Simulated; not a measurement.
# B2Te2, a composed functional: a self-consistent calculation at fixed positions

Program: an electronic-structure code (development build), plane waves with its own PAW datasets. The cell is a known structure type with other elements put in, then strained and with its atoms displaced. It was generated, and needn't be a real material.

## Input

Lengths are in Å, energies in eV and positions fractional. Keys for the starting density, mixing and convergence are left out.

```yaml
crystal:
  lattice:
    - [3.53044, 0.048806, -0.070296]
    - [-1.722953, 3.348538, 0.13729]
    - [-0.109673, 0.184011, 5.957266]
  atoms:
    - { symbol: B, position: [0.950954, 0.941528, 0.016152] }
    - { symbol: B, position: [0.974771, 0.987612, 0.489333] }
    - { symbol: Te, position: [0.345005, 0.679433, 0.251672] }
    - { symbol: Te, position: [0.660238, 0.354177, 0.774298] }
kpoints:
  mp_grid: { grid: [6, 5, 3], shift: [0.5, 0.5, 0.5] }
magnetization:
  spin_polarized: false
scf:
  occupations: { method: fermi_dirac }
  lower_state_search: "off"
hamiltonian:
  pseudopotentials: { kind: paw }
  xc: { exchange: { slater: 0.73, b88: 0.27 }, correlation: pbesol }
basis:
  ecutwfc: 420
```

## Result

- Free energy: -13975.8053 eV per cell, -3493.9513 eV per atom (its zero depends on the PAW datasets)
- Energy extrapolated to zero smearing: -13975.7777 eV per cell
- Valence electrons: 38
- k-points at the start of the run: 45
- Spin: not polarised

Electrons near each atom are the smooth valence density's integral over a sphere (radii in Å: B 1.15, Te 1.40). The spheres may overlap, only waves up to 11 Å⁻¹ are summed, and the values aren't ionic charges.

| Atom | Electrons |
|---|---|
| B 1 | 2.47 |
| B 2 | 2.30 |
| Te 3 | 14.16 |
| Te 4 | 14.05 |

Long-wave Fourier components of the smooth valence density, as its integral over the cell times exp(-iG·r), in electrons:

| h k l | d, Å | Re | Im |
|---|---|---|---|
| 0 0 1 | 5.945 | 1.92 | -0.53 |
| 0 1 0 | 3.367 | -7.69 | 1.77 |
| 1 0 0 | 3.162 | -8.00 | 0.80 |
| 1 -1 0 | 3.089 | -5.47 | -0.70 |
| 0 1 1 | 3.011 | 15.0 | -2.68 |
| 0 0 2 | 2.973 | -15.6 | 2.88 |
| 0 1 -1 | 2.855 | -16.0 | 0.89 |
| 1 -1 -1 | 2.815 | -16.2 | -2.76 |
| 1 0 -1 | 2.799 | 13.9 | 1.26 |
| 1 0 1 | 2.784 | -15.1 | 1.49 |
| 1 -1 1 | 2.673 | 14.7 | -0.20 |
| 0 1 2 | 2.300 | 10.1 | -2.14 |
| 1 -1 -2 | 2.213 | 5.02 | 1.02 |
| 1 0 -2 | 2.173 | 9.71 | 1.62 |

This state isn't known to be the ground state.
